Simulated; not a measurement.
# Si2Al2Pb, a composed functional: a self-consistent calculation at fixed positions

Program: an electronic-structure code (development build), plane waves with its own PAW datasets. The cell is a known structure type with other elements put in, then strained and with its atoms displaced. It was generated, and needn't be a real material.

## Input

Lengths are in Å, energies in eV and positions fractional. Keys for the starting density, mixing and convergence are left out.

```yaml
crystal:
  lattice:
    - [4.316479, 0.010627, 0.005365]
    - [-2.149036, 3.726222, -0.017059]
    - [0.008416, -0.026042, 6.775923]
  atoms:
    - { symbol: Si, position: [0.333432, 0.656165, 0.256312] }
    - { symbol: Si, position: [0.682948, 0.34619, 0.734839] }
    - { symbol: Al, position: [0.368088, 0.696453, 0.650063] }
    - { symbol: Al, position: [0.663465, 0.302418, 0.344148] }
    - { symbol: Pb, position: [0.989796, 0.985889, 0.010462] }
kpoints:
  mp_grid: { grid: [5, 5, 3], shift: [0.0, 0.0, 0.5] }
magnetization:
  spin_polarized: false
scf:
  occupations: { method: fermi_dirac }
  lower_state_search: "off"
hamiltonian:
  pseudopotentials: { kind: paw }
  xc: { exchange: r2scan, correlation: pbe }
basis:
  ecutwfc: 500
```

## Result

- Free energy: -14277.2002 eV per cell, -2855.4400 eV per atom (its zero depends on the PAW datasets)
- Energy extrapolated to zero smearing: -14277.1800 eV per cell
- Valence electrons: 28
- k-points at the start of the run: 38
- Spin: not polarised

Electrons near each atom are the smooth valence density's integral over a sphere (radii in Å: Si 1.40, Al 1.40, Pb 1.40). The spheres may overlap, only waves up to 11 Å⁻¹ are summed, and the values aren't ionic charges.

| Atom | Electrons |
|---|---|
| Si 1 | 3.40 |
| Si 2 | 3.37 |
| Al 3 | 2.00 |
| Al 4 | 2.02 |
| Pb 5 | 11.94 |

Long-wave Fourier components of the smooth valence density, as its integral over the cell times exp(-iG·r), in electrons:

| h k l | d, Å | Re | Im |
|---|---|---|---|
| 0 0 1 | 6.776 | 9.15 | -0.83 |
| 1 0 0 | 3.744 | 6.19 | 0.78 |
| 0 1 0 | 3.731 | 6.32 | 0.81 |
| 1 -1 0 | 3.728 | 6.18 | -0.04 |
| 0 0 2 | 3.388 | 4.80 | -1.30 |
| 1 0 -1 | 3.280 | 10.3 | 0.88 |
| 0 1 -1 | 3.279 | 7.13 | 1.31 |
| 1 0 1 | 3.275 | 7.07 | -0.06 |
| 1 -1 1 | 3.275 | 10.2 | -0.73 |
| 1 -1 -1 | 3.258 | 7.08 | 0.34 |
| 0 1 1 | 3.258 | 9.76 | 0.21 |
| 0 1 -2 | 2.518 | 6.55 | 1.27 |
| 1 -1 2 | 2.515 | 6.59 | -0.97 |
| 1 0 -2 | 2.514 | 6.51 | 1.11 |

This state isn't known to be the ground state.
